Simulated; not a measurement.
# HfPt, LDA with spin-orbit coupling: a self-consistent calculation at fixed positions

Program: an electronic-structure code (development build), plane waves with its own PAW datasets. The cell matches entry 1522741 of the Crystallography Open Database, at 0.977 times its volume per atom.

## Input

Lengths are in Å, energies in eV and positions fractional. Keys for the starting density, mixing and convergence are left out.

```yaml
crystal:
  lattice:
    - [3.205478, 0.0, 0.0]
    - [0.0, 3.205478, 0.0]
    - [0.0, 0.0, 3.205478]
  atoms:
    - { symbol: Hf, position: [0.0, 0.0, 0.0] }
    - { symbol: Pt, position: [0.5, 0.5, 0.5] }
kpoints:
  mp_grid: { grid: [6, 6, 6], shift: [0.5, 0.5, 0.5] }
magnetization:
  noncollinear: true
  spin_orbit: true
scf:
  occupations: { method: cold, width: 0.131 }
hamiltonian:
  pseudopotentials: { kind: paw_fr }
  xc: lda
basis:
  ecutwfc: 420
```

## Result

- Free energy: -27774.7797 eV per cell, -13887.3899 eV per atom (its zero depends on the PAW datasets)
- Energy extrapolated to zero smearing: -27774.7778 eV per cell
- Valence electrons: 44
- k-points at the start of the run: 10
- Spin: spinor wavefunctions, with every site's spin moment under 0.01 μB

Electrons near each atom are the smooth valence density's integral over a sphere (radii in Å: Hf 1.40, Pt 1.40). The spheres may overlap, only waves up to 11 Å⁻¹ are summed, and the values aren't ionic charges.

| Atom | Electrons |
|---|---|
| Hf 1 | 24.26 |
| Pt 2 | 17.31 |

Long-wave Fourier components of the smooth valence density, as its integral over the cell times exp(-iG·r), in electrons:

| h k l | d, Å | Re | Im |
|---|---|---|---|
| 0 0 1 | 3.205 | 6.62 | 0.00 |
| 0 1 0 | 3.205 | 6.62 | 0.00 |
| 1 0 0 | 3.205 | 6.62 | 0.00 |
| 0 1 1 | 2.267 | 21.6 | 0.00 |
| 0 1 -1 | 2.267 | 21.6 | 0.00 |
| 1 0 1 | 2.267 | 21.6 | 0.00 |
| 1 0 -1 | 2.267 | 21.6 | 0.00 |
| 1 1 0 | 2.267 | 21.6 | 0.00 |
| 1 -1 0 | 2.267 | 21.6 | 0.00 |
| 1 1 1 | 1.851 | 5.62 | 0.00 |
| 1 1 -1 | 1.851 | 5.62 | 0.00 |
| 1 -1 1 | 1.851 | 5.62 | 0.00 |
| 1 -1 -1 | 1.851 | 5.62 | 0.00 |
| 0 0 2 | 1.603 | 12.8 | 0.00 |

This state isn't known to be the ground state.
